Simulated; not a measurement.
# Rh3PrB2, a composed functional: a self-consistent calculation at fixed positions

Program: an electronic-structure code (development build), plane waves with its own PAW datasets. The cell is strained, with displaced atoms. It was generated, and needn't be a real material.

## Input

Lengths are in Å, energies in eV and positions fractional. Keys for the starting density, mixing and convergence are left out.

```yaml
crystal:
  lattice:
    - [2.746276, 4.735186, -0.001788]
    - [-2.757215, 4.741502, -0.023376]
    - [0.012275, -0.008261, 3.113018]
  atoms:
    - { symbol: Rh, position: [0.557809, 0.472944, 0.44814] }
    - { symbol: Rh, position: [0.490246, 0.9804, 0.436447] }
    - { symbol: Rh, position: [0.021066, 0.476952, 0.491724] }
    - { symbol: Pr, position: [0.994089, 0.95969, 0.929084] }
    - { symbol: B, position: [0.347435, 0.326591, 0.023899] }
    - { symbol: B, position: [0.707104, 0.671902, 0.108003] }
kpoints:
  mp_grid: { grid: [4, 4, 6], shift: [0.5, 0.5, 0.5] }
magnetization:
  spin_polarized: false
scf:
  occupations: { method: fermi_dirac }
  lower_state_search: standard
hamiltonian:
  pseudopotentials: { kind: paw }
  xc: { exchange: r2scan, correlation: pbesol }
basis:
  ecutwfc: 500
```

## Result

- Free energy: -26544.0635 eV per cell, -4424.0106 eV per atom (its zero depends on the PAW datasets)
- Energy extrapolated to zero smearing: -26543.9133 eV per cell
- Valence electrons: 70
- k-points at the start of the run: 48
- Spin: not polarised

Electrons near each atom are the smooth valence density's integral over a sphere (radii in Å: Rh 1.40, Pr 1.40, B 1.15). The spheres may overlap, only waves up to 11 Å⁻¹ are summed, and the values aren't ionic charges.

| Atom | Electrons |
|---|---|
| Rh 1 | 16.68 |
| Rh 2 | 16.84 |
| Rh 3 | 16.82 |
| Pr 4 | 10.55 |
| B 5 | 2.97 |
| B 6 | 3.69 |

Long-wave Fourier components of the smooth valence density, as the integral over the cell of the density times exp(-iG·r), in electrons:

| h k l | d, Å | Re | Im |
|---|---|---|---|
| 0 1 0 | 4.764 | -7.14 | -0.41 |
| 1 0 0 | 4.754 | -6.08 | 2.95 |
| 1 1 0 | 4.738 | -8.02 | -2.42 |
| 0 0 1 | 3.113 | -23.8 | -7.21 |
| 1 -1 0 | 2.752 | -3.97 | -3.12 |
| 1 2 0 | 2.742 | -3.25 | 0.82 |
| 2 1 0 | 2.737 | -2.01 | 9.61 |
| 0 1 -1 | 2.617 | 12.6 | 0.48 |
| 1 0 1 | 2.609 | 12.1 | 6.95 |
| 1 1 -1 | 2.608 | 14.0 | 1.30 |
| 1 0 -1 | 2.599 | 9.45 | -9.54 |
| 1 1 1 | 2.595 | 9.65 | 8.47 |
| 0 1 1 | 2.595 | 12.3 | 4.65 |
| 0 2 0 | 2.382 | 26.6 | 9.06 |

This state isn't known to be the ground state. Spin polarisation was switched off, and a magnetic state may lie much lower.
